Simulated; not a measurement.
# Bi2K2F2, r2SCAN: a self-consistent calculation at fixed positions

Program: an electronic-structure code (development build), plane waves with its own PAW datasets. The cell is a known structure type with other elements put in, at an estimated volume. It was generated, and needn't be a real material.

## Input

Lengths are in Å, energies in eV and positions fractional. Keys for the starting density, mixing and convergence are left out.

```yaml
crystal:
  lattice:
    - [0.0, 3.704036, 0.0]
    - [6.582565, -1.852018, 0.0]
    - [1.82626, 0.0, -6.165352]
  atoms:
    - { symbol: Bi, position: [0.362, 0.724, 0.851] }
    - { symbol: Bi, position: [0.638, 0.276, 0.149] }
    - { symbol: K, position: [0.128, 0.256, 0.654] }
    - { symbol: K, position: [0.872, 0.744, 0.346] }
    - { symbol: F, position: [0.748, 0.496, 0.76] }
    - { symbol: F, position: [0.252, 0.504, 0.24] }
kpoints:
  mp_grid: { grid: [5, 3, 3], shift: [0.5, 0.5, 0.0] }
magnetization:
  spin_polarized: false
scf:
  occupations: { method: methfessel_paxton, width: 0.1155 }
  lower_state_search: "off"
hamiltonian:
  pseudopotentials: { kind: paw }
  xc: r2scan
basis:
  ecutwfc: 500
```

## Result

- Free energy: -29527.1162 eV per cell, -4921.1860 eV per atom (its zero depends on the PAW datasets)
- Energy extrapolated to zero smearing: -29527.1153 eV per cell
- Valence electrons: 62
- k-points at the start of the run: 23
- Spin: not polarised

Electrons near each atom are the smooth valence density's integral over a sphere (radii in Å: Bi 1.40, K 1.40, F 0.96). The spheres may overlap, only waves up to 11 Å⁻¹ are summed, and the values aren't ionic charges.

| Atom | Electrons |
|---|---|
| Bi 1 | 12.68 |
| Bi 2 | 12.68 |
| K 3 | 7.87 |
| K 4 | 7.87 |
| F 5 | 6.72 |
| F 6 | 6.72 |

Long-wave Fourier components of the smooth valence density, as its integral over the cell times exp(-iG·r), in electrons:

| h k l | d, Å | Re | Im |
|---|---|---|---|
| 0 1 0 | 6.311 | -17.9 | 0.00 |
| 0 0 1 | 6.165 | 7.25 | 0.00 |
| 0 1 1 | 5.212 | -9.44 | 0.00 |
| 0 1 -1 | 3.892 | 3.13 | 0.00 |
| 1 0 0 | 3.554 | -4.05 | 0.00 |
| 1 -1 0 | 3.554 | -4.05 | 0.00 |
| 0 2 1 | 3.202 | 0.23 | 0.00 |
| 1 0 1 | 3.192 | -5.31 | 0.00 |
| 1 -1 -1 | 3.192 | -5.31 | 0.00 |
| 0 2 0 | 3.156 | -15.0 | 0.00 |
| 0 1 2 | 3.144 | -13.0 | 0.00 |
| 0 0 2 | 3.083 | -19.4 | 0.00 |
| 1 0 -1 | 2.978 | -14.4 | 0.00 |
| 1 -1 1 | 2.978 | -14.4 | 0.00 |

This state isn't known to be the ground state.
